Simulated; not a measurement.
# Fe2Se8Ti4, PBE: a self-consistent calculation at fixed positions

Program: an electronic-structure code (development build), plane waves with its own PAW datasets. The cell is a known structure type with other elements put in, then strained and with its atoms displaced. It was generated, and needn't be a real material.

## Input

Lengths are in Å, energies in eV and positions fractional. Keys for the starting density, mixing and convergence are left out.

```yaml
crystal:
  lattice:
    - [-0.145343, 5.146851, 5.344861]
    - [5.256962, -0.124347, 5.323865]
    - [5.242135, 5.111028, -0.109519]
  atoms:
    - { symbol: Fe, position: [0.097827, 0.109989, 0.143728] }
    - { symbol: Fe, position: [0.885535, 0.876507, 0.870331] }
    - { symbol: Se, position: [0.263865, 0.25379, 0.244707] }
    - { symbol: Se, position: [0.256041, 0.722777, 0.744007] }
    - { symbol: Se, position: [0.218895, 0.268429, 0.71025] }
    - { symbol: Se, position: [0.806508, 0.230692, 0.726178] }
    - { symbol: Se, position: [0.726933, 0.223184, 0.279429] }
    - { symbol: Se, position: [0.727949, 0.729535, 0.777396] }
    - { symbol: Se, position: [0.228328, 0.760669, 0.262377] }
    - { symbol: Se, position: [0.715092, 0.724782, 0.305661] }
    - { symbol: Ti, position: [0.532798, 0.510601, 0.457216] }
    - { symbol: Ti, position: [0.995015, 0.51859, 0.449317] }
    - { symbol: Ti, position: [0.476653, 0.512604, 0.994256] }
    - { symbol: Ti, position: [0.510451, 0.984846, 0.472429] }
kpoints:
  mp_grid: { grid: [3, 3, 3], shift: [0.5, 0.5, 0.5] }
magnetization:
  spin_polarized: false
scf:
  occupations: { method: fermi_dirac }
  lower_state_search: "off"
hamiltonian:
  pseudopotentials: { kind: paw }
  xc: pbe
basis:
  ecutwfc: 420
```

## Result

- Free energy: -62718.5711 eV per cell, -4479.8979 eV per atom (its zero depends on the PAW datasets)
- Energy extrapolated to zero smearing: -62718.2222 eV per cell
- Valence electrons: 208
- k-points at the start of the run: 14
- Spin: not polarised

Electrons near each atom are the smooth valence density's integral over a sphere (radii in Å: Fe 1.40, Se 1.40, Ti 1.40). The spheres may overlap, only waves up to 11 Å⁻¹ are summed, and the values aren't ionic charges.

| Atom | Electrons |
|---|---|
| Fe 1 | 15.75 |
| Fe 2 | 15.72 |
| Se 3 | 15.21 |
| Se 4 | 15.18 |
| Se 5 | 14.99 |
| Se 6 | 15.14 |
| Se 7 | 15.25 |
| Se 8 | 15.08 |
| Se 9 | 15.28 |
| Se 10 | 15.63 |
| Ti 11 | 11.10 |
| Ti 12 | 11.09 |
| Ti 13 | 10.82 |
| Ti 14 | 11.03 |

Long-wave Fourier components of the smooth valence density, as its integral over the cell times exp(-iG·r), in electrons:

| h k l | d, Å | Re | Im |
|---|---|---|---|
| 1 0 0 | 6.195 | 3.30 | 1.70 |
| 0 1 0 | 6.166 | -2.39 | 4.44 |
| 0 0 1 | 6.137 | -12.7 | -7.77 |
| 1 1 1 | 5.973 | 8.74 | 5.17 |
| 1 1 0 | 5.387 | 4.85 | -5.52 |
| 0 1 1 | 5.319 | -1.36 | 0.53 |
| 1 0 1 | 5.189 | 0.78 | 3.35 |
| 1 0 -1 | 3.833 | 24.4 | -12.3 |
| 1 -1 0 | 3.773 | 26.6 | 11.0 |
| 0 1 -1 | 3.770 | 25.0 | 4.95 |
| 1 2 1 | 3.739 | -24.0 | -13.3 |
| 2 1 1 | 3.705 | -22.4 | -5.10 |
| 1 1 2 | 3.658 | -26.0 | -4.57 |
| 1 1 -1 | 3.262 | 28.9 | 4.10 |

This state isn't known to be the ground state.
